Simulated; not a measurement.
# Mn2Se2, PBE: a self-consistent calculation at fixed positions

Program: an electronic-structure code (development build), plane waves with its own PAW datasets. The cell is a known structure type with other elements put in, at an estimated volume. It was generated, and needn't be a real material.

## Input

Lengths are in Å, energies in eV and positions fractional. Keys for the starting density, mixing and convergence are left out.

```yaml
crystal:
  lattice:
    - [0.0, 5.196192, 5.196192]
    - [2.598096, 0.0, 2.598096]
    - [2.598096, 2.598096, 0.0]
  atoms:
    - { symbol: Mn, position: [0.0, 0.0, 0.0], spin: 3.2, spin_axis: [-0.48969, 0.25744, -0.83303] }
    - { symbol: Se, position: [0.25, 0.5, 0.5] }
    - { symbol: Mn, position: [0.5, 0.0, 0.0], spin: 3.2, spin_axis: [0.95696, 0.26452, 0.11943] }
    - { symbol: Se, position: [0.75, 0.5, 0.5] }
kpoints:
  mp_grid: { grid: [3, 6, 6], shift: [0.0, 0.0, 0.0] }
magnetization:
  noncollinear: true
  spin_orbit: false
scf:
  occupations: { method: gaussian, width: 0.1735 }
hamiltonian:
  pseudopotentials: { kind: paw }
  xc: pbe
basis:
  ecutwfc: 420
```

## Result

The moments were held by a constraint that the input above leaves out: spin_locking {"lock_directions": true}.

- Free energy: -18737.0593 eV per cell, -4684.2648 eV per atom (its zero depends on the PAW datasets)
- Energy extrapolated to zero smearing: -18737.0521 eV per cell
- Valence electrons: 62
- k-points at the start of the run: 108 (the crystal's symmetry wasn't imposed)
- Spin: spinor wavefunctions
- Total spin moment of the cell: about (2.1, 2.3, -3.2) μB

Electrons near each atom are the smooth valence density's integral over a sphere (radii in Å: Mn 1.40, Se 1.40). The spheres may overlap, only waves up to 11 Å⁻¹ are summed, and the values aren't ionic charges. The spin moments are the program's own, under a smooth weight round each atom that overlaps its neighbours', so an atom can show some of a neighbour's spin and they needn't add up to the total.

| Atom | Electrons | Spin moment (x, y, z), μB |
|---|---|---|
| Mn 1 | 14.22 | -1.83, 0.97, -3.12 |
| Se 2 | 15.23 | 0.04, 0.05, -0.07 |
| Mn 3 | 14.22 | 3.58, 0.99, 0.44 |
| Se 4 | 15.23 | 0.04, 0.05, -0.07 |

Long-wave Fourier components of the smooth valence density, as its integral over the cell times exp(-iG·r), in electrons:

| h k l | d, Å | Re | Im |
|---|---|---|---|
| 0 0 1 | 3.000 | -1.13 | 0.00 |
| 0 1 0 | 3.000 | -1.13 | 0.00 |
| 2 0 0 | 3.000 | -1.13 | 0.00 |
| 2 1 1 | 3.000 | -1.13 | 0.00 |
| 0 1 1 | 2.598 | 38.5 | 0.00 |
| 2 0 1 | 2.598 | 38.5 | 0.00 |
| 2 1 0 | 2.598 | 38.5 | 0.00 |
| 0 1 -1 | 1.837 | 28.0 | 0.00 |
| 2 0 -1 | 1.837 | 28.0 | 0.00 |
| 2 1 2 | 1.837 | 28.0 | 0.00 |
| 2 2 1 | 1.837 | 28.0 | 0.00 |
| 2 -1 0 | 1.837 | 28.0 | 0.00 |
| 4 1 1 | 1.837 | 28.0 | 0.00 |
| 0 1 2 | 1.567 | -0.48 | 0.00 |
